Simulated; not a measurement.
# SnPdSc, r2SCAN: a self-consistent calculation at fixed positions

Program: an electronic-structure code (development build), plane waves with its own PAW datasets. The cell is a known structure type with other elements put in, then strained and with its atoms displaced. It was generated, and needn't be a real material.

## Input

Lengths are in Å, energies in eV and positions fractional. Keys for the starting density, mixing and convergence are left out.

```yaml
crystal:
  lattice:
    - [0.00725, 3.237769, 3.179577]
    - [3.206444, 0.036542, 3.150286]
    - [3.269514, 3.271547, -0.026528]
  atoms:
    - { symbol: Sn, position: [0.963547, 0.936461, 0.009653] }
    - { symbol: Pd, position: [0.744322, 0.700615, 0.810464] }
    - { symbol: Sc, position: [0.421744, 0.445791, 0.523342] }
kpoints:
  mp_grid: { grid: [5, 5, 5], shift: [0.5, 0.5, 0.5] }
magnetization:
  spin_polarized: false
scf:
  occupations: { method: fermi_dirac }
  lower_state_search: "off"
hamiltonian:
  pseudopotentials: { kind: paw }
  xc: r2scan
basis:
  ecutwfc: 500
```

## Result

- Free energy: -15167.0478 eV per cell, -5055.6826 eV per atom (its zero depends on the PAW datasets)
- Energy extrapolated to zero smearing: -15167.0088 eV per cell
- Valence electrons: 43
- k-points at the start of the run: 63
- Spin: not polarised

Electrons near each atom are the smooth valence density's integral over a sphere (radii in Å: Sn 1.40, Pd 1.40, Sc 1.40). The spheres may overlap, only waves up to 11 Å⁻¹ are summed, and the values aren't ionic charges.

| Atom | Electrons |
|---|---|
| Sn 1 | 12.42 |
| Pd 2 | 17.58 |
| Sc 3 | 9.49 |

Long-wave Fourier components of the smooth valence density, as its integral over the cell times exp(-iG·r), in electrons:

| h k l | d, Å | Re | Im |
|---|---|---|---|
| 0 0 1 | 3.760 | 7.42 | 13.1 |
| 1 1 1 | 3.719 | 1.90 | -13.0 |
| 1 0 0 | 3.709 | 2.47 | 12.2 |
| 0 1 0 | 3.664 | -2.14 | 14.0 |
| 1 0 1 | 3.236 | 3.19 | 7.88 |
| 0 1 1 | 3.233 | 2.38 | 5.03 |
| 1 1 0 | 3.178 | -0.16 | 5.75 |
| 1 1 2 | 2.312 | 17.8 | 1.93 |
| 1 0 -1 | 2.287 | 17.8 | 8.15 |
| 2 1 1 | 2.269 | 14.8 | 8.75 |
| 0 1 -1 | 2.266 | 16.4 | 10.5 |
| 1 -1 0 | 2.263 | 19.1 | -2.69 |
| 1 2 1 | 2.247 | 14.2 | 11.4 |
| 0 1 2 | 1.968 | -2.22 | -5.19 |

This state isn't known to be the ground state.
